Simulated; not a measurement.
# Ta2O5, PBE: a self-consistent calculation at fixed positions

Program: an electronic-structure code (development build), plane waves with its own PAW datasets. The cell matches entry 2102124 of the Crystallography Open Database, at 1.000 times its volume per atom.

## Input

Lengths are in Å, energies in eV and positions fractional. Keys for the starting density, mixing and convergence are left out.

```yaml
crystal:
  lattice:
    - [2.6126, 2.34955, 0.0]
    - [2.6126, -2.34955, 0.0]
    - [1.82822, 0.0, -5.56057]
  atoms:
    - { symbol: Ta, position: [0.2172, 0.2172, 0.7304] }
    - { symbol: Ta, position: [0.7828, 0.7828, 0.2696] }
    - { symbol: O, position: [0.353, 0.025, 0.066] }
    - { symbol: O, position: [0.975, 0.647, 0.934] }
    - { symbol: O, position: [0.771, 0.409, 0.677] }
    - { symbol: O, position: [0.591, 0.229, 0.323] }
    - { symbol: O, position: [0.201, 0.799, 0.5] }
kpoints:
  mp_grid: { grid: [5, 5, 3], shift: [0.5, 0.5, 0.0] }
magnetization:
  spin_polarized: false
scf:
  occupations: { method: cold, width: 0.0315 }
  lower_state_search: "off"
hamiltonian:
  pseudopotentials: { kind: paw }
  xc: pbe
basis:
  ecutwfc: 420
```

## Result

- Free energy: -22702.4734 eV per cell, -3243.2105 eV per atom (its zero depends on the PAW datasets)
- Energy extrapolated to zero smearing: -22702.4734 eV per cell
- Valence electrons: 56
- k-points at the start of the run: 24
- Spin: not polarised

Electrons near each atom are the smooth valence density's integral over a sphere (radii in Å: Ta 1.40, O 0.95). The spheres may overlap, only waves up to 11 Å⁻¹ are summed, and the values aren't ionic charges.

| Atom | Electrons |
|---|---|
| Ta 1 | 12.03 |
| Ta 2 | 12.03 |
| O 3 | 5.76 |
| O 4 | 5.76 |
| O 5 | 6.01 |
| O 6 | 6.01 |
| O 7 | 5.81 |

Long-wave Fourier components of the smooth valence density, as its integral over the cell times exp(-iG·r), in electrons:

| h k l | d, Å | Re | Im |
|---|---|---|---|
| 0 0 1 | 5.561 | -2.67 | 0.00 |
| 0 1 0 | 3.413 | 2.89 | 0.32 |
| 1 0 0 | 3.413 | 2.89 | -0.32 |
| 0 1 1 | 3.235 | 11.1 | -5.64 |
| 1 0 1 | 3.235 | 11.1 | 5.64 |
| 0 0 2 | 2.780 | -6.49 | 0.00 |
| 0 1 -1 | 2.665 | -6.41 | 7.69 |
| 1 0 -1 | 2.665 | -6.41 | -7.69 |
| 1 1 1 | 2.587 | -1.24 | 0.00 |
| 1 1 0 | 2.482 | -7.55 | 0.00 |
| 0 1 2 | 2.425 | -1.94 | 7.56 |
| 1 0 2 | 2.425 | -1.94 | -7.56 |
| 1 -1 0 | 2.350 | -2.00 | -14.3 |
| 1 1 2 | 2.229 | -3.59 | 0.00 |

This state isn't known to be the ground state.
